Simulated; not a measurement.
# RhMn2In8, PBE: a self-consistent calculation at fixed positions

Program: an electronic-structure code (development build), plane waves with its own PAW datasets. The cell is a known structure type with other elements put in, then strained and with its atoms displaced. It was generated, and needn't be a real material.

## Input

Lengths are in Å, energies in eV and positions fractional. Keys for the starting density, mixing and convergence are left out.

```yaml
crystal:
  lattice:
    - [4.554873, -0.002017, -0.002272]
    - [-0.002017, 4.56032, -0.007884]
    - [-0.005971, -0.020715, 11.977883]
  atoms:
    - { symbol: Rh, position: [0.999388, 0.003775, 0.998271] }
    - { symbol: Mn, position: [0.002364, 0.998674, 0.302227] }
    - { symbol: Mn, position: [0.99937, 0.999187, 0.692886] }
    - { symbol: In, position: [0.487234, 0.002334, 0.504587] }
    - { symbol: In, position: [0.995552, 0.511382, 0.505276] }
    - { symbol: In, position: [0.510113, 0.992177, 0.11802] }
    - { symbol: In, position: [0.9964, 0.493357, 0.118379] }
    - { symbol: In, position: [0.5072, 0.005527, 0.883287] }
    - { symbol: In, position: [0.991337, 0.508324, 0.882111] }
    - { symbol: In, position: [0.516203, 0.494983, 0.303488] }
    - { symbol: In, position: [0.483846, 0.489494, 0.692133] }
kpoints:
  mp_grid: { grid: [4, 4, 2], shift: [0.5, 0.0, 0.5] }
magnetization:
  spin_polarized: false
scf:
  occupations: { method: fermi_dirac }
  lower_state_search: "off"
hamiltonian:
  pseudopotentials: { kind: paw }
  xc: pbe
basis:
  ecutwfc: 420
```

## Result

- Free energy: -58978.4663 eV per cell, -5361.6788 eV per atom (its zero depends on the PAW datasets)
- Energy extrapolated to zero smearing: -58978.1627 eV per cell
- Valence electrons: 151
- k-points at the start of the run: 16
- Spin: not polarised

Electrons near each atom are the smooth valence density's integral over a sphere (radii in Å: Rh 1.40, Mn 1.40, In 1.40). The spheres may overlap, only waves up to 11 Å⁻¹ are summed, and the values aren't ionic charges.

| Atom | Electrons |
|---|---|
| Rh 1 | 16.49 |
| Mn 2 | 13.92 |
| Mn 3 | 13.95 |
| In 4 | 11.37 |
| In 5 | 11.36 |
| In 6 | 11.53 |
| In 7 | 11.53 |
| In 8 | 11.54 |
| In 9 | 11.53 |
| In 10 | 11.37 |
| In 11 | 11.39 |

Long-wave Fourier components of the smooth valence density, as its integral over the cell times exp(-iG·r), in electrons:

| h k l | d, Å | Re | Im |
|---|---|---|---|
| 0 0 1 | 11.978 | 9.99 | 0.58 |
| 0 0 2 | 5.989 | 3.32 | -2.18 |
| 0 1 0 | 4.560 | 19.2 | -0.32 |
| 1 0 0 | 4.555 | 19.3 | 1.25 |
| 0 1 -1 | 4.267 | 11.5 | -0.48 |
| 1 0 -1 | 4.259 | 10.1 | 1.76 |
| 0 1 1 | 4.257 | 12.1 | -0.36 |
| 1 0 1 | 4.256 | 13.2 | 2.12 |
| 0 0 3 | 3.993 | 8.83 | 3.97 |
| 0 1 -2 | 3.634 | 8.44 | 0.60 |
| 1 0 -2 | 3.627 | 8.91 | -0.17 |
| 1 0 2 | 3.624 | 6.59 | -0.20 |
| 0 1 2 | 3.622 | 7.85 | 0.88 |
| 1 -1 0 | 3.224 | 1.01 | -2.00 |

This state isn't known to be the ground state.
